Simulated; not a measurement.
# Pt, r2SCAN: a self-consistent calculation at fixed positions

Program: an electronic-structure code (development build), plane waves with its own PAW datasets. The cell is a known structure type with other elements put in, then strained and with its atoms displaced. It was generated, and needn't be a real material.

## Input

Lengths are in Å, energies in eV and positions fractional. Keys for the starting density, mixing and convergence are left out.

```yaml
crystal:
  lattice:
    - [0.017201, 1.84566, 1.870343]
    - [1.933567, -0.002016, 1.889559]
    - [1.940644, 1.871953, -0.009093]
  atoms:
    - { symbol: Pt, position: [0.973181, 0.010122, 0.017231] }
kpoints:
  mp_grid: { grid: [8, 8, 8], shift: [0.0, 0.0, 0.0] }
magnetization:
  spin_polarized: false
scf:
  occupations: { method: fermi_dirac, width: 0.0756 }
  lower_state_search: "off"
hamiltonian:
  pseudopotentials: { kind: paw }
  xc: r2scan
basis:
  ecutwfc: 500
```

## Result

- Free energy: -12536.5492 eV per cell, -12536.5492 eV per atom (its zero depends on the PAW datasets)
- Energy extrapolated to zero smearing: -12536.5359 eV per cell
- Valence electrons: 18
- k-points at the start of the run: 260
- Spin: not polarised

Electrons near each atom are the smooth valence density's integral over a sphere (radii in Å: Pt 1.40). The spheres may overlap, only waves up to 11 Å⁻¹ are summed, and the values aren't ionic charges.

| Atom | Electrons |
|---|---|
| Pt 1 | 17.44 |

Long-wave Fourier components of the smooth valence density, as its integral over the cell times exp(-iG·r), in electrons:

| h k l | d, Å | Re | Im |
|---|---|---|---|
| 0 0 1 | 2.199 | 7.41 | -0.81 |
| 0 1 0 | 2.188 | 7.38 | -0.47 |
| 1 1 1 | 2.184 | 7.38 | -0.02 |
| 1 0 0 | 2.158 | 7.14 | 1.21 |
| 0 1 1 | 1.928 | 5.89 | -1.02 |
| 1 1 0 | 1.884 | 5.69 | 0.60 |
| 1 0 1 | 1.859 | 5.56 | 0.34 |
| 1 2 1 | 1.351 | 2.39 | -0.16 |
| 1 1 2 | 1.347 | 2.35 | -0.26 |
| 1 0 -1 | 1.344 | 2.27 | 0.64 |
| 0 1 -1 | 1.334 | 2.27 | 0.10 |
| 1 -1 0 | 1.330 | 2.20 | 0.52 |
| 2 1 1 | 1.314 | 2.12 | 0.35 |
| 1 2 2 | 1.161 | 1.24 | -0.22 |

This state isn't known to be the ground state.
